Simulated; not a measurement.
# YV2O8K3, PBE: a self-consistent calculation at fixed positions

Program: an electronic-structure code (development build), plane waves with its own PAW datasets. The cell is disordered. It was generated, and needn't be a real material.

## Input

Lengths are in Å, energies in eV and positions fractional. Keys for the starting density, mixing and convergence are left out.

```yaml
crystal:
  lattice:
    - [7.127505, -0.516047, -0.553268]
    - [0.393988, 6.036307, 1.288372]
    - [0.070911, 0.404214, 5.537546]
  atoms:
    - { symbol: "Y", position: [0.475259, 0.034753, 0.641593] }
    - { symbol: V, position: [0.473124, 0.252152, 0.07503] }
    - { symbol: V, position: [0.698042, 0.593496, 0.794522] }
    - { symbol: O, position: [0.508776, 0.447695, 0.369095] }
    - { symbol: O, position: [0.723525, 0.326882, 0.589619] }
    - { symbol: O, position: [0.048622, 0.966621, 0.848882] }
    - { symbol: O, position: [0.917323, 0.491032, 0.494456] }
    - { symbol: O, position: [0.895119, 0.292392, 0.840273] }
    - { symbol: O, position: [0.217, 0.175343, 0.843007] }
    - { symbol: O, position: [0.776988, 0.403115, 0.20343] }
    - { symbol: O, position: [0.813431, 0.038605, 0.788567] }
    - { symbol: K, position: [0.076172, 0.15887, 0.281229] }
    - { symbol: K, position: [0.177319, 0.604173, 0.777784] }
    - { symbol: K, position: [0.705058, 0.814946, 0.225871] }
kpoints:
  mp_grid: { grid: [3, 3, 4], shift: [0.0, 0.0, 0.0] }
magnetization:
  spin_polarized: false
scf:
  occupations: { method: fermi_dirac }
  lower_state_search: "off"
hamiltonian:
  pseudopotentials: { kind: paw }
  xc: pbe
basis:
  ecutwfc: 420
```

## Result

- Free energy: -18801.9522 eV per cell, -1342.9966 eV per atom (its zero depends on the PAW datasets)
- Energy extrapolated to zero smearing: -18801.6958 eV per cell
- Valence electrons: 112
- k-points at the start of the run: 19
- Spin: not polarised

Electrons near each atom are the smooth valence density's integral over a sphere (radii in Å: Y 1.40, V 1.40, O 0.95, K 1.40). The spheres may overlap, only waves up to 11 Å⁻¹ are summed, and the values aren't ionic charges.

| Atom | Electrons |
|---|---|
| Y 1 | 8.87 |
| V 2 | 11.81 |
| V 3 | 11.75 |
| O 4 | 5.41 |
| O 5 | 5.41 |
| O 6 | 5.39 |
| O 7 | 5.39 |
| O 8 | 5.41 |
| O 9 | 5.47 |
| O 10 | 5.40 |
| O 11 | 5.43 |
| K 12 | 7.89 |
| K 13 | 7.93 |
| K 14 | 7.98 |

Long-wave Fourier components of the smooth valence density, as its integral over the cell times exp(-iG·r), in electrons:

| h k l | d, Å | Re | Im |
|---|---|---|---|
| 1 0 0 | 7.150 | -3.76 | 20.5 |
| 0 1 0 | 5.938 | -6.28 | -22.6 |
| 0 0 1 | 5.320 | 6.91 | 17.1 |
| 0 1 1 | 4.660 | 0.30 | -1.62 |
| 1 -1 0 | 4.577 | 6.89 | -15.5 |
| 1 1 0 | 4.560 | -2.42 | -10.8 |
| 1 0 -1 | 4.409 | -0.81 | -11.4 |
| 1 0 1 | 4.140 | 0.67 | 3.49 |
| 1 -1 -1 | 4.017 | 13.5 | 8.00 |
| 1 1 1 | 3.800 | 3.56 | 7.98 |
| 2 0 0 | 3.575 | -1.77 | -6.13 |
| 0 1 -1 | 3.506 | 10.7 | -6.81 |
| 1 1 -1 | 3.200 | -0.80 | 3.49 |
| 1 -1 1 | 3.098 | 10.7 | -10.7 |

This state isn't known to be the ground state.
